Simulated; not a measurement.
# HAl2Sr, a composed functional: a self-consistent calculation at fixed positions

Program: an electronic-structure code (development build), plane waves with its own PAW datasets. The cell is a crystal's, with a point defect. It was generated, and needn't be a real material.

## Input

Lengths are in Å, energies in eV and positions fractional. Keys for the starting density, mixing and convergence are left out.

```yaml
crystal:
  lattice:
    - [2.26604, 3.843256, -0.014705]
    - [-2.215985, 3.814357, -0.011713]
    - [-0.003121, -0.015913, 4.702789]
  atoms:
    - { symbol: H, position: [0.68907, 0.618991, 0.914047] }
    - { symbol: Al, position: [0.344003, 0.333367, 0.45693] }
    - { symbol: Al, position: [0.650892, 0.651829, 0.522985] }
    - { symbol: Sr, position: [0.003496, 0.000214, 0.006425] }
kpoints:
  mp_grid: { grid: [3, 3, 3], shift: [0, 0, 0] }
magnetization:
  spin_polarized: false
scf:
  occupations: { method: fermi_dirac }
hamiltonian:
  pseudopotentials: { kind: paw }
  xc:
    exchange: pbe
    correlation: pbe
    exx: { coeff: 0.449, omega: 0.276 }
basis:
  ecutwfc: 420
```

## Result

The hybrid ran on the mesh above. Its free energy and density were then corrected to a 5×5×4 mesh, by adding the change that a PBE run showed between the two meshes.

- Free energy: -4641.7167 eV per cell, -1160.4292 eV per atom (its zero depends on the PAW datasets)
- Valence electrons: 17
- k-points at the start of the run: 14
- Spin: not polarised

Electrons near each atom are the smooth valence density's integral over a sphere (radii in Å: H 0.66, Al 1.40, Sr 1.40). The spheres may overlap, only waves up to 11 Å⁻¹ are summed, and the values aren't ionic charges.

| Atom | Electrons |
|---|---|
| H 1 | 0.64 |
| Al 2 | 2.11 |
| Al 3 | 2.17 |
| Sr 4 | 8.02 |

Long-wave Fourier components of the smooth valence density, as its integral over the cell times exp(-iG·r), in electrons:

| h k l | d, Å | Re | Im |
|---|---|---|---|
| 0 0 1 | 4.703 | 4.52 | -0.04 |
| 1 0 0 | 3.890 | 4.32 | 0.59 |
| 0 1 0 | 3.846 | 4.07 | 0.45 |
| 1 1 0 | 3.829 | 4.76 | -0.92 |
| 1 0 -1 | 3.004 | 5.49 | 0.78 |
| 1 0 1 | 2.991 | 4.38 | 0.14 |
| 0 1 -1 | 2.981 | 5.04 | 0.85 |
| 1 1 -1 | 2.979 | 4.11 | -0.34 |
| 0 1 1 | 2.974 | 4.16 | -0.03 |
| 1 1 1 | 2.959 | 5.13 | -0.92 |
| 0 0 2 | 2.351 | 3.79 | 0.43 |
| 1 -1 0 | 2.241 | 3.34 | -0.30 |
| 2 1 0 | 2.230 | 3.24 | -0.15 |
| 1 2 0 | 2.206 | 3.06 | 0.14 |

This state isn't known to be the ground state.
